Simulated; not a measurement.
# F6KAgCs2, a composed functional: a self-consistent calculation at fixed positions

Program: an electronic-structure code (development build), plane waves with its own PAW datasets. The cell is strained, with displaced atoms. It was generated, and needn't be a real material.

## Input

Lengths are in Å, energies in eV and positions fractional. Keys for the starting density, mixing and convergence are left out.

```yaml
crystal:
  lattice:
    - [0.061511, 4.519582, 4.730476]
    - [4.412183, 0.045089, 4.746898]
    - [4.512817, 4.636638, -0.055546]
  atoms:
    - { symbol: F, position: [0.749197, 0.20128, 0.19054] }
    - { symbol: F, position: [0.220676, 0.779721, 0.199151] }
    - { symbol: F, position: [0.160219, 0.818424, 0.748989] }
    - { symbol: F, position: [0.747154, 0.22475, 0.794742] }
    - { symbol: F, position: [0.255857, 0.2212, 0.693995] }
    - { symbol: F, position: [0.806802, 0.774267, 0.215188] }
    - { symbol: K, position: [0.473031, 0.499372, 0.50287] }
    - { symbol: Ag, position: [0.013849, 0.963742, 0.039795] }
    - { symbol: Cs, position: [0.293086, 0.174073, 0.234678] }
    - { symbol: Cs, position: [0.731167, 0.753716, 0.73098] }
kpoints:
  mp_grid: { grid: [4, 4, 4], shift: [0.0, 0.0, 0.0] }
magnetization:
  spin_polarized: false
scf:
  occupations: { method: fermi_dirac }
  lower_state_search: "off"
hamiltonian:
  pseudopotentials: { kind: paw }
  xc: { exchange: r2scan, correlation: pbesol }
basis:
  ecutwfc: 500
```

## Result

- Free energy: -25419.6708 eV per cell, -2541.9671 eV per atom (its zero depends on the PAW datasets)
- Energy extrapolated to zero smearing: -25419.5659 eV per cell
- Valence electrons: 88
- k-points at the start of the run: 36
- Spin: not polarised

Electrons near each atom are the smooth valence density's integral over a sphere (radii in Å: F 0.96, K 1.40, Ag 1.40, Cs 1.40). The spheres may overlap, only waves up to 11 Å⁻¹ are summed, and the values aren't ionic charges.

| Atom | Electrons |
|---|---|
| F 1 | 6.83 |
| F 2 | 6.94 |
| F 3 | 6.73 |
| F 4 | 6.68 |
| F 5 | 6.71 |
| F 6 | 6.80 |
| K 7 | 7.90 |
| Ag 8 | 19.47 |
| Cs 9 | 6.70 |
| Cs 10 | 6.69 |

Long-wave Fourier components of the smooth valence density, as the integral over the cell of the density times exp(-iG·r), in electrons:

| h k l | d, Å | Re | Im |
|---|---|---|---|
| 0 0 1 | 5.394 | 13.8 | -3.32 |
| 1 1 1 | 5.311 | 19.5 | -0.62 |
| 0 1 0 | 5.231 | 20.7 | 3.79 |
| 1 0 0 | 5.209 | 13.3 | -1.71 |
| 1 1 0 | 4.766 | 24.4 | 7.88 |
| 1 0 1 | 4.553 | 22.8 | 1.20 |
| 0 1 1 | 4.429 | 26.1 | -1.37 |
| 0 1 -1 | 3.317 | 13.7 | 7.60 |
| 2 1 1 | 3.267 | 13.0 | 6.51 |
| 1 0 -1 | 3.258 | 15.7 | 7.17 |
| 1 1 2 | 3.234 | 15.1 | -4.51 |
| 1 2 1 | 3.232 | 17.0 | 2.16 |
| 1 -1 0 | 3.119 | 14.7 | -11.6 |
| 1 1 -1 | 2.871 | 9.30 | 5.17 |

This state isn't known to be the ground state.
